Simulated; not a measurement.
# K2O2Hg, r2SCAN: a self-consistent calculation at fixed positions

Program: an electronic-structure code (development build), plane waves with its own PAW datasets. The cell is a crystal's, with a point defect. It was generated, and needn't be a real material.

## Input

Lengths are in Å, energies in eV and positions fractional. Keys for the starting density, mixing and convergence are left out.

```yaml
crystal:
  lattice:
    - [-0.002992, 3.887652, -0.011432]
    - [3.876934, -0.002992, -0.002759]
    - [1.941846, 1.962528, -6.875219]
  atoms:
    - { symbol: K, position: [0.349186, 0.359383, 0.342663] }
    - { symbol: K, position: [0.646809, 0.664091, 0.662453] }
    - { symbol: O, position: [0.984411, 0.970426, 0.995464] }
    - { symbol: O, position: [0.152186, 0.128662, 0.712507] }
    - { symbol: Hg, position: [0.875506, 0.859321, 0.277149] }
kpoints:
  mp_grid: { grid: [5, 5, 3], shift: [0.0, 0.0, 0.0] }
magnetization:
  spin_polarized: false
scf:
  occupations: { method: fermi_dirac }
  lower_state_search: "off"
hamiltonian:
  pseudopotentials: { kind: paw }
  xc: r2scan
basis:
  ecutwfc: 500
```

## Result

- Free energy: -18043.9763 eV per cell, -3608.7953 eV per atom (its zero depends on the PAW datasets)
- Energy extrapolated to zero smearing: -18043.9750 eV per cell
- Valence electrons: 50
- k-points at the start of the run: 38
- Spin: not polarised

Electrons near each atom are the smooth valence density's integral over a sphere (radii in Å: K 1.40, O 0.95, Hg 1.40). The spheres may overlap, only waves up to 11 Å⁻¹ are summed, and the values aren't ionic charges.

| Atom | Electrons |
|---|---|
| K 1 | 8.07 |
| K 2 | 7.96 |
| O 3 | 5.46 |
| O 4 | 5.41 |
| Hg 5 | 18.99 |

Long-wave Fourier components of the smooth valence density, as the integral over the cell of the density times exp(-iG·r), in electrons:

| h k l | d, Å | Re | Im |
|---|---|---|---|
| 0 0 1 | 6.868 | -6.98 | -11.7 |
| 1 0 1 | 3.746 | 12.3 | -7.61 |
| 1 0 0 | 3.735 | 11.1 | 6.66 |
| 0 1 1 | 3.733 | 12.6 | -5.42 |
| 0 1 0 | 3.730 | 10.8 | 9.14 |
| 0 0 2 | 3.434 | -17.3 | 2.88 |
| 1 0 2 | 2.972 | -1.10 | -2.68 |
| 0 1 2 | 2.961 | -0.85 | -4.85 |
| 0 1 -1 | 2.957 | -0.46 | 3.94 |
| 1 0 -1 | 2.955 | -0.03 | 6.07 |
| 1 -1 0 | 2.747 | 28.8 | -1.34 |
| 1 1 1 | 2.743 | 28.4 | -0.15 |
| 1 -1 1 | 2.554 | -4.31 | -7.10 |
| 1 1 2 | 2.552 | -6.38 | -4.93 |

This state isn't known to be the ground state.
